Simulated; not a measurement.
# SrFeO2, a composed functional: a self-consistent calculation at fixed positions

Program: an electronic-structure code (development build), plane waves with its own PAW datasets. The cell matches entry 4124111 of the Crystallography Open Database, at 0.992 times its volume per atom.

## Input

Lengths are in Å, energies in eV and positions fractional. Keys for the starting density, mixing and convergence are left out.

```yaml
crystal:
  lattice:
    - [3.980916, 0.0, 0.0]
    - [0.0, 3.980916, 0.0]
    - [0.0, 0.0, 3.46597]
  atoms:
    - { symbol: Sr, position: [0.5, 0.5, 0.5] }
    - { symbol: Fe, position: [0.0, 0.0, 0.0], spin: 4.0 }
    - { symbol: O, position: [0.5, 0.0, 0.0] }
    - { symbol: O, position: [0.0, 0.5, 0.0] }
kpoints:
  mp_grid: { grid: [3, 3, 3], shift: [0, 0, 0] }
magnetization:
  spin_polarized: true
scf:
  occupations: { method: cold, width: 0.0657 }
hamiltonian:
  pseudopotentials: { kind: paw }
  xc:
    exchange: pbe
    correlation: pbe
    exx: [{ coeff: 0.159, omega: 0.87 }, { coeff: 0.132 }]
basis:
  ecutwfc: 420
```

## Result

The hybrid ran on the mesh above. Its free energy and density were then corrected to a 5×5×5 mesh, by adding the change that a PBE run showed between the two meshes.

- Free energy: -9163.0242 eV per cell, -2290.7560 eV per atom (its zero depends on the PAW datasets)
- Valence electrons: 38
- k-points at the start of the run: 6
- Spin: collinear
- Total spin moment of the cell: about 3.9 μB

Electrons near each atom are the smooth valence density's integral over a sphere (radii in Å: Sr 1.40, Fe 1.40, O 0.95). The spheres may overlap, only waves up to 11 Å⁻¹ are summed, and the values aren't ionic charges. The spin moments are the program's own, from other spheres that don't overlap.

| Atom | Electrons | Spin moment, μB |
|---|---|---|
| Sr 1 | 8.11 | -0.01 |
| Fe 2 | 15.72 | 3.40 |
| O 3 | 5.72 | 0.17 |
| O 4 | 5.72 | 0.17 |

Long-wave Fourier components of the smooth valence density, as its integral over the cell times exp(-iG·r), in electrons:

| h k l | d, Å | Re | Im |
|---|---|---|---|
| 0 1 0 | 3.981 | 6.64 | 0.00 |
| 1 0 0 | 3.981 | 6.64 | 0.00 |
| 0 0 1 | 3.466 | 16.5 | 0.00 |
| 1 1 0 | 2.815 | 6.49 | 0.00 |
| 1 -1 0 | 2.815 | 6.49 | 0.00 |
| 0 1 1 | 2.614 | 14.2 | 0.00 |
| 0 1 -1 | 2.614 | 14.2 | 0.00 |
| 1 0 1 | 2.614 | 14.2 | 0.00 |
| 1 0 -1 | 2.614 | 14.2 | 0.00 |
| 1 1 1 | 2.185 | -0.56 | 0.00 |
| 1 1 -1 | 2.185 | -0.56 | 0.00 |
| 1 -1 1 | 2.185 | -0.56 | 0.00 |
| 1 -1 -1 | 2.185 | -0.56 | 0.00 |
| 0 2 0 | 1.990 | 16.8 | 0.00 |

This state isn't known to be the ground state.
